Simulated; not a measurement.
# VO6Cs2Tl, revPBE: a self-consistent calculation at fixed positions

Program: an electronic-structure code (development build), plane waves with its own PAW datasets. The cell is a known structure type with other elements put in, at an estimated volume. It was generated, and needn't be a real material.

## Input

Lengths are in Å, energies in eV and positions fractional. Keys for the starting density, mixing and convergence are left out.

```yaml
crystal:
  lattice:
    - [0.0, 4.410405, 4.410405]
    - [4.410405, 0.0, 4.410405]
    - [4.410405, 4.410405, 0.0]
  atoms:
    - { symbol: V, position: [0.0, 0.0, 0.0] }
    - { symbol: O, position: [0.79, 0.21, 0.21] }
    - { symbol: O, position: [0.21, 0.79, 0.21] }
    - { symbol: O, position: [0.21, 0.79, 0.79] }
    - { symbol: O, position: [0.79, 0.21, 0.79] }
    - { symbol: O, position: [0.21, 0.21, 0.79] }
    - { symbol: O, position: [0.79, 0.79, 0.21] }
    - { symbol: Cs, position: [0.25, 0.25, 0.25] }
    - { symbol: Cs, position: [0.75, 0.75, 0.75] }
    - { symbol: Tl, position: [0.5, 0.5, 0.5] }
kpoints:
  mp_grid: { grid: [4, 4, 4], shift: [0.0, 0.0, 0.0] }
magnetization:
  spin_polarized: false
scf:
  occupations: { method: cold, width: 0.1625 }
  lower_state_search: "off"
hamiltonian:
  pseudopotentials: { kind: paw }
  xc: revpbe
basis:
  ecutwfc: 420
```

## Result

- Free energy: -29133.8600 eV per cell, -2913.3860 eV per atom (its zero depends on the PAW datasets)
- Energy extrapolated to zero smearing: -29133.8395 eV per cell
- Valence electrons: 80
- k-points at the start of the run: 8
- Spin: not polarised

Electrons near each atom are the smooth valence density's integral over a sphere (radii in Å: V 1.40, O 0.95, Cs 1.40, Tl 1.40). The spheres may overlap, only waves up to 11 Å⁻¹ are summed, and the values aren't ionic charges.

| Atom | Electrons |
|---|---|
| V 1 | 14.09 |
| O 2 | 5.52 |
| O 3 | 5.52 |
| O 4 | 5.52 |
| O 5 | 5.52 |
| O 6 | 5.52 |
| O 7 | 5.52 |
| Cs 8 | 6.74 |
| Cs 9 | 6.74 |
| Tl 10 | 10.98 |

Long-wave Fourier components of the smooth valence density, as its integral over the cell times exp(-iG·r), in electrons:

| h k l | d, Å | Re | Im |
|---|---|---|---|
| 0 0 1 | 5.093 | 8.87 | 0.00 |
| 0 1 0 | 5.093 | 8.87 | 0.00 |
| 1 0 0 | 5.093 | 8.87 | 0.00 |
| 1 1 1 | 5.093 | 8.87 | 0.00 |
| 0 1 1 | 4.410 | 20.7 | 0.00 |
| 1 0 1 | 4.410 | 20.7 | 0.00 |
| 1 1 0 | 4.410 | 20.7 | 0.00 |
| 0 1 -1 | 3.119 | 15.1 | 0.00 |
| 1 0 -1 | 3.119 | 15.1 | 0.00 |
| 1 1 2 | 3.119 | 15.1 | 0.00 |
| 1 2 1 | 3.119 | 15.1 | 0.00 |
| 1 -1 0 | 3.119 | 15.1 | 0.00 |
| 2 1 1 | 3.119 | 15.1 | 0.00 |
| 0 1 2 | 2.660 | -0.18 | 0.00 |

This state isn't known to be the ground state.
